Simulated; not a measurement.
# Ba2Bi2Ag2, a composed functional: a self-consistent calculation at fixed positions

Program: an electronic-structure code (development build), plane waves with its own PAW datasets. The cell is a crystal's, with a point defect. It was generated, and needn't be a real material.

## Input

Lengths are in Å, energies in eV and positions fractional. Keys for the starting density, mixing and convergence are left out.

```yaml
crystal:
  lattice:
    - [4.890201, 0.024165, 0.004679]
    - [-2.424173, 4.253249, 0.001276]
    - [0.00864, 0.007709, 8.973988]
  atoms:
    - { symbol: Ba, position: [0.992669, 0.006401, 0.00025] }
    - { symbol: Bi, position: [0.007023, 0.01139, 0.505851] }
    - { symbol: Ag, position: [0.331645, 0.670265, 0.244837] }
    - { symbol: Ag, position: [0.674791, 0.347303, 0.749733] }
    - { symbol: Ba, position: [0.330522, 0.656319, 0.74327] }
    - { symbol: Bi, position: [0.666328, 0.327179, 0.250033] }
kpoints:
  mp_grid: { grid: [4, 4, 2], shift: [0.0, 0.0, 0.0] }
magnetization:
  spin_polarized: false
scf:
  occupations: { method: fermi_dirac }
  lower_state_search: "off"
hamiltonian:
  pseudopotentials: { kind: paw }
  xc: { exchange: { rpbe: 0.17, b88: 0.83 }, correlation: pbesol }
basis:
  ecutwfc: 420
```

## Result

- Free energy: -52100.8056 eV per cell, -8683.4676 eV per atom (its zero depends on the PAW datasets)
- Energy extrapolated to zero smearing: -52100.7246 eV per cell
- Valence electrons: 88
- k-points at the start of the run: 20
- Spin: not polarised

Electrons near each atom are the smooth valence density's integral over a sphere (radii in Å: Ba 1.40, Bi 1.40, Ag 1.40). The spheres may overlap, only waves up to 11 Å⁻¹ are summed, and the values aren't ionic charges.

| Atom | Electrons |
|---|---|
| Ba 1 | 7.40 |
| Bi 2 | 12.79 |
| Ag 3 | 18.07 |
| Ag 4 | 18.20 |
| Ba 5 | 7.55 |
| Bi 6 | 12.88 |

Long-wave Fourier components of the smooth valence density, as the integral over the cell of the density times exp(-iG·r), in electrons:

| h k l | d, Å | Re | Im |
|---|---|---|---|
| 0 0 1 | 8.974 | -5.02 | -4.66 |
| 0 0 2 | 4.487 | -31.4 | -2.49 |
| 0 1 0 | 4.265 | -8.11 | -4.99 |
| 1 0 0 | 4.261 | -6.41 | 4.54 |
| 1 -1 0 | 4.224 | -7.36 | -3.96 |
| 0 1 1 | 3.855 | 6.97 | 1.59 |
| 1 0 1 | 3.853 | -18.1 | 3.94 |
| 0 1 -1 | 3.850 | -17.2 | -0.14 |
| 1 0 -1 | 3.845 | 7.82 | -3.00 |
| 1 -1 1 | 3.823 | 7.47 | 4.59 |
| 1 -1 -1 | 3.821 | -17.9 | -3.90 |
| 0 1 2 | 3.094 | 32.0 | 2.64 |
| 1 0 2 | 3.094 | 28.6 | -4.33 |
| 0 1 -2 | 3.089 | 30.0 | 2.70 |

This state isn't known to be the ground state.
